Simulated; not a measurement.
# Cu3NbS4, r2SCAN: a self-consistent calculation at fixed positions

Program: an electronic-structure code (development build), plane waves with its own PAW datasets. The cell is strained, with displaced atoms. It was generated, and needn't be a real material.

## Input

Lengths are in Å, energies in eV and positions fractional. Keys for the starting density, mixing and convergence are left out.

```yaml
crystal:
  lattice:
    - [5.675901, 0.072557, 0.051113]
    - [0.072557, 5.443738, -0.174664]
    - [0.051113, -0.174664, 5.358208]
  atoms:
    - { symbol: Cu, position: [0.499244, 0.964675, 0.007944] }
    - { symbol: Cu, position: [0.98915, 0.517404, 0.990685] }
    - { symbol: Cu, position: [0.021547, 0.980296, 0.52276] }
    - { symbol: Nb, position: [0.982968, 0.022404, 0.013297] }
    - { symbol: S, position: [0.229971, 0.260647, 0.227604] }
    - { symbol: S, position: [0.254206, 0.748907, 0.754971] }
    - { symbol: S, position: [0.750574, 0.766136, 0.267005] }
    - { symbol: S, position: [0.750266, 0.250907, 0.745232] }
kpoints:
  mp_grid: { grid: [3, 4, 4], shift: [0.5, 0.0, 0.5] }
magnetization:
  spin_polarized: true
scf:
  occupations: { method: gaussian, width: 0.0433 }
hamiltonian:
  pseudopotentials: { kind: paw }
  xc: r2scan
basis:
  ecutwfc: 500
```

## Result

- Free energy: -28085.7300 eV per cell, -3510.7162 eV per atom (its zero depends on the PAW datasets)
- Energy extrapolated to zero smearing: -28085.7300 eV per cell
- Valence electrons: 94
- k-points at the start of the run: 24
- Spin: collinear, with every site's spin moment under 0.01 μB

Electrons near each atom are the smooth valence density's integral over a sphere (radii in Å: Cu 1.40, Nb 1.40, S 1.32). The spheres may overlap, only waves up to 11 Å⁻¹ are summed, and the values aren't ionic charges.

| Atom | Electrons |
|---|---|
| Cu 1 | 18.65 |
| Cu 2 | 18.76 |
| Cu 3 | 18.76 |
| Nb 4 | 11.67 |
| S 5 | 5.50 |
| S 6 | 5.44 |
| S 7 | 5.43 |
| S 8 | 5.39 |

Long-wave Fourier components of the smooth valence density, as the integral over the cell of the density times exp(-iG·r), in electrons:

| h k l | d, Å | Re | Im |
|---|---|---|---|
| 1 0 0 | 5.674 | 28.1 | -0.08 |
| 0 1 0 | 5.434 | 27.1 | 6.37 |
| 0 0 1 | 5.349 | 27.7 | 1.85 |
| 1 1 0 | 3.978 | -7.02 | -3.38 |
| 0 1 -1 | 3.942 | -7.38 | 1.74 |
| 1 0 1 | 3.931 | -6.87 | 5.68 |
| 1 -1 0 | 3.872 | -7.74 | -0.22 |
| 1 0 -1 | 3.854 | -7.61 | 0.19 |
| 0 1 1 | 3.694 | -8.03 | 1.19 |
| 1 1 -1 | 3.245 | -37.4 | -16.1 |
| 1 -1 1 | 3.230 | -34.9 | -4.06 |
| 1 1 1 | 3.142 | -37.0 | 9.71 |
| 1 -1 -1 | 3.051 | -37.7 | 15.3 |
| 2 0 0 | 2.837 | 38.9 | -0.84 |

This state isn't known to be the ground state.
